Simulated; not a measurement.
# Ce2N2, PBE +U: a self-consistent calculation at fixed positions

Program: an electronic-structure code (development build), plane waves with its own PAW datasets. The cell is a known structure type with other elements put in, at an estimated volume. It was generated, and needn't be a real material.

## Input

Lengths are in Å, energies in eV and positions fractional. Keys for the starting density, mixing and convergence are left out.

```yaml
crystal:
  lattice:
    - [2.54541733, 2.54541733, 0.0]
    - [-2.54541733, 2.54541733, 0.0]
    - [0.0, 0.0, 5.09083467]
  atoms:
    - { symbol: Ce, position: [0.0, 0.0, 0.0], spin: 1.0 }
    - { symbol: Ce, position: [0.5, 0.5, 0.5], spin: -1.0 }
    - { symbol: "N", position: [0.0, 0.0, 0.5] }
    - { symbol: "N", position: [0.5, 0.5, 0.0] }
kpoints:
  mp_grid: { grid: [5, 5, 4], shift: [0.0, 0.0, 0.5] }
magnetization:
  spin_polarized: true
scf:
  occupations: { method: fermi_dirac }
hamiltonian:
  pseudopotentials: { kind: paw }
  xc: pbe
  hubbard:
    projectors: all-electron-ortho-atomic
    sites: [{ species: Ce, l: f, u_eff: 5.19 }]
basis:
  ecutwfc: 420
```

## Result

- Free energy: -13922.5822 eV per cell, -3480.6456 eV per atom (its zero depends on the PAW datasets)
- Energy extrapolated to zero smearing: -13922.5722 eV per cell
- Valence electrons: 34
- k-points at the start of the run: 12
- Spin: collinear
- Total spin moment of the cell: about 0.0 μB

Electrons near each atom are the smooth valence density's integral over a sphere (radii in Å: Ce 1.40, N 1.02). The spheres may overlap, only waves up to 11 Å⁻¹ are summed, and the values aren't ionic charges. The spin moments are the program's own, from other spheres that don't overlap.

| Atom | Electrons | Spin moment, μB |
|---|---|---|
| Ce 1 | 9.46 | 0.91 |
| Ce 2 | 9.46 | -0.91 |
| N 3 | 4.82 | 0.02 |
| N 4 | 4.82 | -0.02 |

Long-wave Fourier components of the smooth valence density, as its integral over the cell times exp(-iG·r), in electrons:

| h k l | d, Å | Re | Im |
|---|---|---|---|
| 0 1 1 | 2.939 | 2.03 | 0.00 |
| 0 1 -1 | 2.939 | 2.03 | 0.00 |
| 1 0 1 | 2.939 | 2.03 | 0.00 |
| 1 0 -1 | 2.939 | 2.03 | 0.00 |
| 0 0 2 | 2.545 | 12.7 | 0.00 |
| 1 1 0 | 2.545 | 12.7 | 0.00 |
| 1 -1 0 | 2.545 | 12.7 | 0.00 |
| 1 1 2 | 1.800 | 4.91 | 0.00 |
| 1 1 -2 | 1.800 | 4.91 | 0.00 |
| 1 -1 2 | 1.800 | 4.91 | 0.00 |
| 1 -1 -2 | 1.800 | 4.91 | 0.00 |
| 0 2 0 | 1.800 | 4.92 | 0.00 |
| 2 0 0 | 1.800 | 4.92 | 0.00 |
| 0 1 3 | 1.535 | -2.19 | 0.00 |

This state isn't known to be the ground state. An open f shell has many self-consistent states, and a run often ends in a higher one.
